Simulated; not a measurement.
# ClBi2O4Gd, r2SCAN: a self-consistent calculation at fixed positions

Program: an electronic-structure code (development build), plane waves with its own PAW datasets. The cell is a known structure type with other elements put in, at an estimated volume. It was generated, and needn't be a real material.

## Input

Lengths are in Å, energies in eV and positions fractional. Keys for the starting density, mixing and convergence are left out.

```yaml
crystal:
  lattice:
    - [3.920639, 0.0, 0.0]
    - [0.0, 3.920639, 0.0]
    - [0.0, 0.0, 9.070287]
  atoms:
    - { symbol: Cl, position: [0.0, 0.0, 0.5] }
    - { symbol: Bi, position: [0.5, 0.5, 0.7197] }
    - { symbol: Bi, position: [0.5, 0.5, 0.2803] }
    - { symbol: O, position: [0.5, 0.0, 0.849] }
    - { symbol: O, position: [0.0, 0.5, 0.849] }
    - { symbol: O, position: [0.5, 0.0, 0.151] }
    - { symbol: O, position: [0.0, 0.5, 0.151] }
    - { symbol: Gd, position: [0.0, 0.0, 0.0], spin: 7.0 }
kpoints:
  mp_grid: { grid: [5, 5, 2], shift: [0.0, 0.0, 0.0] }
magnetization:
  spin_polarized: true
scf:
  occupations: { method: methfessel_paxton, width: 0.0124 }
hamiltonian:
  pseudopotentials: { kind: paw }
  xc: r2scan
total_charge: 2
basis:
  ecutwfc: 500
```

## Result

- Free energy: -37549.2359 eV per cell, -4693.6545 eV per atom (its zero depends on the PAW datasets)
- Energy extrapolated to zero smearing: -37549.2359 eV per cell
- Valence electrons: 77
- k-points at the start of the run: 26 (the crystal's symmetry wasn't imposed)
- Spin: collinear
- Total spin moment of the cell: about 5.2 μB

Electrons near each atom are the smooth valence density's integral over a sphere (radii in Å: Cl 1.28, Bi 1.40, O 0.95, Gd 1.40). The spheres may overlap, only waves up to 11 Å⁻¹ are summed, and the values aren't ionic charges. The spin moments are the program's own, from other spheres that don't overlap.

| Atom | Electrons | Spin moment, μB |
|---|---|---|
| Cl 1 | 6.00 | -0.21 |
| Bi 2 | 12.42 | -0.03 |
| Bi 3 | 12.42 | -0.03 |
| O 4 | 5.58 | -0.37 |
| O 5 | 5.58 | -0.37 |
| O 6 | 5.58 | -0.37 |
| O 7 | 5.58 | -0.37 |
| Gd 8 | 15.57 | 6.80 |

Long-wave Fourier components of the smooth valence density, as its integral over the cell times exp(-iG·r), in electrons:

| h k l | d, Å | Re | Im |
|---|---|---|---|
| 0 0 1 | 9.070 | 18.5 | 0.00 |
| 0 0 2 | 4.535 | -8.01 | 0.00 |
| 0 1 0 | 3.921 | -2.21 | 0.00 |
| 1 0 0 | 3.921 | -2.21 | 0.00 |
| 0 1 1 | 3.599 | 11.1 | 0.00 |
| 0 1 -1 | 3.599 | 11.1 | 0.00 |
| 1 0 1 | 3.599 | 11.1 | 0.00 |
| 1 0 -1 | 3.599 | 11.1 | 0.00 |
| 0 0 3 | 3.023 | -1.76 | 0.00 |
| 0 1 2 | 2.966 | 28.0 | 0.00 |
| 0 1 -2 | 2.966 | 28.0 | 0.00 |
| 1 0 2 | 2.966 | 28.0 | 0.00 |
| 1 0 -2 | 2.966 | 28.0 | 0.00 |
| 1 1 0 | 2.772 | 10.1 | 0.00 |

This state isn't known to be the ground state.
